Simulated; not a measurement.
# Se2ScRb, a composed functional: a self-consistent calculation at fixed positions

Program: an electronic-structure code (development build), plane waves with its own PAW datasets. The cell is a known structure type with other elements put in, at an estimated volume, with no exact symmetry. It was generated, and needn't be a real material.

## Input

Lengths are in Å, energies in eV and positions fractional. Keys for the starting density, mixing and convergence are left out.

```yaml
crystal:
  lattice:
    - [2.04212784, 3.56890618, -0.00694279]
    - [-2.05124355, 3.57416864, -0.00048463]
    - [-0.00901738, -2.38903002, 7.62899468]
  atoms:
    - { symbol: Se, position: [0.133366, 0.319257, 0.709539] }
    - { symbol: Se, position: [0.798123, 0.675992, 0.290519] }
    - { symbol: Sc, position: [0.547871, 0.525678, 0.501295] }
    - { symbol: Rb, position: [0.943291, 0.982707, 0.026479] }
kpoints:
  mp_grid: { grid: [3, 3, 2], shift: [0, 0, 0] }
magnetization:
  spin_polarized: false
scf:
  occupations: { method: gaussian, width: 0.0674 }
hamiltonian:
  pseudopotentials: { kind: paw }
  xc:
    exchange: pbe
    correlation: pbe
    exx: { coeff: 0.479, omega: 0.137 }
basis:
  ecutwfc: 420
```

## Result

The hybrid ran on the mesh above. Its free energy and density were then corrected to a 5×5×3 mesh, by adding the change that a PBE run showed between the two meshes.

- Free energy: -16358.8421 eV per cell, -4089.7105 eV per atom (its zero depends on the PAW datasets)
- Valence electrons: 52
- k-points at the start of the run: 10
- Spin: not polarised

Electrons near each atom are the smooth valence density's integral over a sphere (radii in Å: Se 1.40, Sc 1.40, Rb 1.40). The spheres may overlap, only waves up to 11 Å⁻¹ are summed, and the values aren't ionic charges.

| Atom | Electrons |
|---|---|
| Se 1 | 15.16 |
| Se 2 | 15.19 |
| Sc 3 | 9.32 |
| Rb 4 | 7.53 |

Long-wave Fourier components of the smooth valence density, as its integral over the cell times exp(-iG·r), in electrons:

| h k l | d, Å | Re | Im |
|---|---|---|---|
| 0 0 1 | 7.627 | -9.69 | -1.19 |
| 0 0 2 | 3.813 | -9.61 | -1.86 |
| 1 1 -1 | 3.530 | 2.25 | 7.06 |
| 0 1 0 | 3.514 | -12.4 | 1.51 |
| 1 0 0 | 3.504 | 9.81 | 6.41 |
| 1 1 0 | 3.407 | -12.6 | -6.33 |
| 0 1 -1 | 3.394 | -6.66 | 0.01 |
| 1 0 -1 | 3.392 | -11.7 | -4.50 |
| 1 1 -2 | 3.032 | 28.0 | 4.92 |
| 0 1 1 | 3.022 | 32.0 | -0.96 |
| 1 0 1 | 3.010 | 25.2 | 2.30 |
| 1 1 1 | 2.813 | 4.91 | 5.40 |
| 1 0 -2 | 2.809 | -2.80 | 4.09 |
| 0 1 -2 | 2.805 | 14.8 | 2.72 |

This state isn't known to be the ground state.
